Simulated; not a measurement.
# Rh4Eu2, a composed functional: a self-consistent calculation at fixed positions

Program: an electronic-structure code (development build), plane waves with its own PAW datasets. The cell is strained, with displaced atoms. It was generated, and needn't be a real material.

## Input

Lengths are in Å, energies in eV and positions fractional. Keys for the starting density, mixing and convergence are left out.

```yaml
crystal:
  lattice:
    - [-0.007619, 3.828351, 3.817853]
    - [3.825644, -0.010105, 3.820339]
    - [3.820728, 3.825921, -0.005189]
  atoms:
    - { symbol: Rh, position: [0.623786, 0.636131, 0.620858] }
    - { symbol: Rh, position: [0.125507, 0.622067, 0.625581] }
    - { symbol: Rh, position: [0.632711, 0.630463, 0.119307] }
    - { symbol: Rh, position: [0.639301, 0.119161, 0.619002] }
    - { symbol: Eu, position: [0.006284, 0.997202, 0.009209] }
    - { symbol: Eu, position: [0.261613, 0.239347, 0.250264] }
kpoints:
  mp_grid: { grid: [4, 4, 4], shift: [0.5, 0.0, 0.0] }
magnetization:
  spin_polarized: false
scf:
  occupations: { method: fermi_dirac }
  lower_state_search: "off"
hamiltonian:
  pseudopotentials: { kind: paw }
  xc:
    exchange: { pbe: { weight: 1.0, kappa: 0.593, mu: 0.2513 } }
    correlation: lda
basis:
  ecutwfc: 420
```

## Result

- Free energy: -43602.5267 eV per cell, -7267.0878 eV per atom (its zero depends on the PAW datasets)
- Energy extrapolated to zero smearing: -43602.0536 eV per cell
- Valence electrons: 102
- k-points at the start of the run: 32
- Spin: not polarised

Electrons near each atom are the smooth valence density's integral over a sphere (radii in Å: Rh 1.40, Eu 1.40). The spheres may overlap, only waves up to 11 Å⁻¹ are summed, and the values aren't ionic charges.

| Atom | Electrons |
|---|---|
| Rh 1 | 16.33 |
| Rh 2 | 16.34 |
| Rh 3 | 16.34 |
| Rh 4 | 16.34 |
| Eu 5 | 14.87 |
| Eu 6 | 14.87 |

Long-wave Fourier components of the smooth valence density, as its integral over the cell times exp(-iG·r), in electrons:

| h k l | d, Å | Re | Im |
|---|---|---|---|
| 0 1 0 | 4.426 | -4.60 | 8.07 |
| 1 0 0 | 4.422 | -6.31 | 7.36 |
| 0 0 1 | 4.418 | -6.93 | 5.67 |
| 1 1 1 | 4.410 | -6.73 | -7.51 |
| 1 0 1 | 3.832 | 0.00 | -0.24 |
| 0 1 1 | 3.827 | -1.32 | -1.26 |
| 1 1 0 | 3.822 | -1.36 | -0.13 |
| 1 -1 0 | 2.712 | 17.3 | 0.36 |
| 0 1 -1 | 2.709 | 17.3 | 1.24 |
| 1 0 -1 | 2.705 | 17.2 | -1.06 |
| 1 1 2 | 2.704 | 17.2 | -0.77 |
| 2 1 1 | 2.703 | 17.1 | -3.50 |
| 1 2 1 | 2.703 | 17.3 | 0.31 |
| 1 -1 1 | 2.313 | 16.7 | -20.8 |

A later search on this cell and these settings reached a state 7.4 meV per atom lower, so the state above isn't the ground state.
